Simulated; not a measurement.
# Sc2Ni4, RPBE: a self-consistent calculation at fixed positions

Program: an electronic-structure code (development build), plane waves with its own PAW datasets. The cell is disordered. It was generated, and needn't be a real material.

## Input

Lengths are in Å, energies in eV and positions fractional. Keys for the starting density, mixing and convergence are left out.

```yaml
crystal:
  lattice:
    - [4.167558, 0.749662, 0.002127]
    - [0.040549, 5.104701, -0.799269]
    - [-0.192877, -0.291895, 4.250784]
  atoms:
    - { symbol: Sc, position: [0.260465, 0.383462, 0.693938] }
    - { symbol: Sc, position: [0.022145, 0.833998, 0.155498] }
    - { symbol: Ni, position: [0.330793, 0.884542, 0.689125] }
    - { symbol: Ni, position: [0.792582, 0.059591, 0.696103] }
    - { symbol: Ni, position: [0.733111, 0.565976, 0.445772] }
    - { symbol: Ni, position: [0.531958, 0.20036, 0.164919] }
kpoints:
  mp_grid: { grid: [4, 4, 4], shift: [0.5, 0.5, 0.0] }
magnetization:
  spin_polarized: false
scf:
  occupations: { method: fermi_dirac }
  lower_state_search: "off"
hamiltonian:
  pseudopotentials: { kind: paw }
  xc: rpbe
basis:
  ecutwfc: 420
```

## Result

- Free energy: -27658.9061 eV per cell, -4609.8177 eV per atom (its zero depends on the PAW datasets)
- Energy extrapolated to zero smearing: -27658.8268 eV per cell
- Valence electrons: 94
- k-points at the start of the run: 32
- Spin: not polarised

Electrons near each atom are the smooth valence density's integral over a sphere (radii in Å: Sc 1.40, Ni 1.38). The spheres may overlap, only waves up to 11 Å⁻¹ are summed, and the values aren't ionic charges.

| Atom | Electrons |
|---|---|
| Sc 1 | 9.88 |
| Sc 2 | 9.85 |
| Ni 3 | 18.03 |
| Ni 4 | 18.03 |
| Ni 5 | 17.73 |
| Ni 6 | 17.87 |

Long-wave Fourier components of the smooth valence density, as the integral over the cell of the density times exp(-iG·r), in electrons:

| h k l | d, Å | Re | Im |
|---|---|---|---|
| 0 1 0 | 4.960 | 15.2 | -2.40 |
| 1 0 0 | 4.163 | -12.8 | 10.8 |
| 0 0 1 | 4.158 | -15.9 | 11.3 |
| 0 1 -1 | 3.591 | 14.6 | -25.1 |
| 1 1 0 | 3.504 | 5.89 | 9.25 |
| 1 0 -1 | 2.966 | -11.2 | -13.2 |
| 1 -1 0 | 2.945 | -7.16 | -16.0 |
| 1 1 -1 | 2.930 | -5.89 | 15.0 |
| 1 0 1 | 2.918 | 9.92 | -5.79 |
| 0 1 1 | 2.894 | 4.53 | 5.84 |
| 1 -1 1 | 2.548 | -32.6 | -9.02 |
| 1 1 1 | 2.484 | 10.3 | 25.2 |
| 0 2 0 | 2.480 | 6.68 | -2.42 |
| 0 2 -1 | 2.367 | -4.25 | -13.9 |

This state isn't known to be the ground state. Spin polarisation was switched off, and a magnetic state may lie much lower.
